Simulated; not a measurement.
# Mn3Tm3SiGa2, PBE: a self-consistent calculation at fixed positions

Program: an electronic-structure code (development build), plane waves with its own PAW datasets. The cell is a crystal's, with a point defect. It was generated, and needn't be a real material.

## Input

Lengths are in Å, energies in eV and positions fractional. Keys for the starting density, mixing and convergence are left out.

```yaml
crystal:
  lattice:
    - [3.524679, 6.023952, 0.024471]
    - [-3.507497, 6.014032, -0.045147]
    - [0.042419, -0.007274, 4.290228]
  atoms:
    - { symbol: Mn, position: [0.563558, 0.426992, 0.494885] }
    - { symbol: Tm, position: [0.415666, 0.007457, 0.509103] }
    - { symbol: Tm, position: [0.00091, 0.562736, 0.469981] }
    - { symbol: Si, position: [0.995307, 0.000748, 0.517441] }
    - { symbol: Mn, position: [0.24752, 0.742301, 0.998294] }
    - { symbol: Mn, position: [0.74786, 0.004739, 0.99224] }
    - { symbol: Tm, position: [0.004518, 0.242554, 0.994632] }
    - { symbol: Ga, position: [0.323806, 0.331288, 0.993478] }
    - { symbol: Ga, position: [0.652899, 0.664016, 0.011551] }
kpoints:
  mp_grid: { grid: [3, 3, 4], shift: [0.5, 0.5, 0.0] }
magnetization:
  spin_polarized: false
scf:
  occupations: { method: fermi_dirac }
  lower_state_search: "off"
hamiltonian:
  pseudopotentials: { kind: paw }
  xc: pbe
basis:
  ecutwfc: 420
```

## Result

- Free energy: -58628.9645 eV per cell, -6514.3294 eV per atom (its zero depends on the PAW datasets)
- Energy extrapolated to zero smearing: -58628.2158 eV per cell
- Valence electrons: 144
- k-points at the start of the run: 19
- Spin: not polarised

Electrons near each atom are the smooth valence density's integral over a sphere (radii in Å: Mn 1.40, Tm 1.40, Si 1.40, Ga 1.40). The spheres may overlap, only waves up to 11 Å⁻¹ are summed, and the values aren't ionic charges.

| Atom | Electrons |
|---|---|
| Mn 1 | 13.89 |
| Tm 2 | 20.92 |
| Tm 3 | 20.95 |
| Si 4 | 3.24 |
| Mn 5 | 14.14 |
| Mn 6 | 14.14 |
| Tm 7 | 21.21 |
| Ga 8 | 12.25 |
| Ga 9 | 12.13 |

Long-wave Fourier components of the smooth valence density, as its integral over the cell times exp(-iG·r), in electrons:

| h k l | d, Å | Re | Im |
|---|---|---|---|
| 1 0 0 | 6.079 | 1.89 | -6.62 |
| 0 1 0 | 6.064 | -5.52 | -6.64 |
| 1 1 0 | 6.019 | -17.7 | -7.76 |
| 0 0 1 | 4.290 | 13.4 | -1.55 |
| 0 1 -1 | 3.533 | 6.20 | -12.1 |
| 1 0 1 | 3.530 | 15.1 | 0.29 |
| 1 -1 0 | 3.516 | -12.0 | 5.60 |
| 1 1 -1 | 3.499 | 19.2 | -7.29 |
| 2 1 0 | 3.489 | -6.93 | -0.08 |
| 1 1 1 | 3.487 | 20.6 | -3.04 |
| 1 2 0 | 3.481 | -9.97 | -1.48 |
| 1 0 -1 | 3.480 | 12.7 | 5.75 |
| 0 1 1 | 3.471 | 11.3 | -1.63 |
| 2 0 0 | 3.039 | 18.3 | 3.49 |

This state isn't known to be the ground state.
